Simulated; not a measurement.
# H2I4O2, a composed functional: a self-consistent calculation at fixed positions

Program: an electronic-structure code (development build), plane waves with its own PAW datasets. The cell is a known structure type with other elements put in, at an estimated volume, with no exact symmetry. It was generated, and needn't be a real material.

## Input

Lengths are in Å, energies in eV and positions fractional. Keys for the starting density, mixing and convergence are left out.

```yaml
crystal:
  lattice:
    - [0.00466754, 3.69820839, 0.00802185]
    - [7.36231153, -1.83985809, -0.01632778]
    - [1.91265526, -0.01256706, -6.90567959]
  atoms:
    - { symbol: H, position: [0.99914, 0.99258, 0.705766] }
    - { symbol: H, position: [0.982318, 0.003239, 0.288816] }
    - { symbol: I, position: [0.173893, 0.266979, 0.932886] }
    - { symbol: I, position: [0.871273, 0.751653, 0.07051] }
    - { symbol: I, position: [0.137327, 0.315325, 0.414466] }
    - { symbol: I, position: [0.819682, 0.697199, 0.579376] }
    - { symbol: O, position: [0.506133, 0.994709, 0.699792] }
    - { symbol: O, position: [0.511355, 0.995218, 0.285416] }
kpoints:
  mp_grid: { grid: [5, 3, 3], shift: [0.0, 0.5, 0.5] }
magnetization:
  spin_polarized: false
scf:
  occupations: { method: fermi_dirac, width: 0.0887 }
  lower_state_search: "off"
hamiltonian:
  pseudopotentials: { kind: paw }
  xc: { exchange: rpbe, correlation: pbe }
basis:
  ecutwfc: 420
```

## Result

- Free energy: -31245.2649 eV per cell, -3905.6581 eV per atom (its zero depends on the PAW datasets)
- Energy extrapolated to zero smearing: -31245.1088 eV per cell
- Valence electrons: 82
- k-points at the start of the run: 23
- Spin: not polarised

Electrons near each atom are the smooth valence density's integral over a sphere (radii in Å: H 0.66, I 1.40, O 0.95). The spheres may overlap, only waves up to 11 Å⁻¹ are summed, and the values aren't ionic charges.

| Atom | Electrons |
|---|---|
| H 1 | 0.38 |
| H 2 | 0.39 |
| I 3 | 14.85 |
| I 4 | 14.84 |
| I 5 | 14.83 |
| I 6 | 14.82 |
| O 7 | 5.24 |
| O 8 | 5.24 |

Long-wave Fourier components of the smooth valence density, as its integral over the cell times exp(-iG·r), in electrons:

| h k l | d, Å | Re | Im |
|---|---|---|---|
| 0 1 0 | 7.094 | 0.74 | 0.89 |
| 0 0 1 | 6.902 | -2.27 | -0.95 |
| 0 1 1 | 5.784 | 3.12 | -0.90 |
| 0 1 -1 | 4.393 | 4.99 | -0.57 |
| 1 0 0 | 3.582 | 17.0 | 0.38 |
| 1 -1 0 | 3.575 | 22.6 | 1.74 |
| 0 2 1 | 3.568 | -2.11 | 1.13 |
| 0 2 0 | 3.547 | -28.4 | 4.60 |
| 0 1 2 | 3.494 | 21.3 | -2.40 |
| 0 0 2 | 3.451 | 16.9 | -0.63 |
| 1 -1 -1 | 3.272 | 3.48 | -4.86 |
| 1 0 1 | 3.265 | 2.05 | -5.80 |
| 1 0 -1 | 3.100 | 4.58 | -0.85 |
| 1 -1 1 | 3.086 | 9.41 | -1.39 |

This state isn't known to be the ground state.
